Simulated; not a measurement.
# Mg2Ba2Si2, ωPBEh: a self-consistent calculation at fixed positions

Program: an electronic-structure code (development build), plane waves with its own PAW datasets. The cell is a known structure type with other elements put in, then strained and with its atoms displaced. It was generated, and needn't be a real material.

## Input

Lengths are in Å, energies in eV and positions fractional. Keys for the starting density, mixing and convergence are left out.

```yaml
crystal:
  lattice:
    - [4.512296, 0.085416, -0.046453]
    - [0.085416, 4.56549, 0.12939]
    - [-0.07929, 0.220856, 7.7703]
  atoms:
    - { symbol: Mg, position: [0.038295, 0.966734, 0.993428] }
    - { symbol: Mg, position: [0.5064, 0.46517, 0.960032] }
    - { symbol: Ba, position: [0.485383, 0.051532, 0.664665] }
    - { symbol: Ba, position: [0.972104, 0.503456, 0.320354] }
    - { symbol: Si, position: [0.533338, 0.96248, 0.200771] }
    - { symbol: Si, position: [0.010143, 0.492455, 0.802329] }
kpoints:
  mp_grid: { grid: [2, 2, 1], shift: [0, 0, 0] }
magnetization:
  spin_polarized: false
scf:
  occupations: { method: gaussian, width: 0.0938 }
hamiltonian:
  pseudopotentials: { kind: paw }
  xc: wpbeh
basis:
  ecutwfc: 420
```

## Result

The hybrid ran on the mesh above. Its free energy and density were then corrected to a 4×4×3 mesh, by adding the change that a PBE run showed between the two meshes.

- Free energy: -17024.5999 eV per cell, -2837.4333 eV per atom (its zero depends on the PAW datasets)
- Valence electrons: 48
- k-points at the start of the run: 4
- Spin: not polarised

Electrons near each atom are the smooth valence density's integral over a sphere (radii in Å: Mg 1.40, Ba 1.40, Si 1.40). The spheres may overlap, only waves up to 11 Å⁻¹ are summed, and the values aren't ionic charges.

| Atom | Electrons |
|---|---|
| Mg 1 | 9.07 |
| Mg 2 | 9.11 |
| Ba 3 | 7.41 |
| Ba 4 | 7.42 |
| Si 5 | 3.22 |
| Si 6 | 3.34 |

Long-wave Fourier components of the smooth valence density, as the integral over the cell of the density times exp(-iG·r), in electrons:

| h k l | d, Å | Re | Im |
|---|---|---|---|
| 0 0 1 | 7.760 | 12.8 | 2.28 |
| 0 1 0 | 4.557 | -0.39 | -1.36 |
| 1 0 0 | 4.509 | -0.22 | -0.80 |
| 0 1 1 | 4.032 | 2.39 | 4.20 |
| 1 0 -1 | 3.937 | -1.24 | 4.99 |
| 0 0 2 | 3.880 | 5.71 | 3.97 |
| 1 0 1 | 3.862 | 2.20 | -8.16 |
| 0 1 -1 | 3.835 | -2.43 | -2.34 |
| 1 1 0 | 3.269 | 3.98 | 1.37 |
| 1 -1 0 | 3.145 | 4.15 | -6.43 |
| 0 1 2 | 3.042 | 1.31 | -9.28 |
| 1 1 1 | 3.040 | 15.1 | 3.06 |
| 1 1 -1 | 2.986 | 17.8 | -1.38 |
| 1 0 -2 | 2.974 | 0.67 | -5.68 |

This state isn't known to be the ground state.
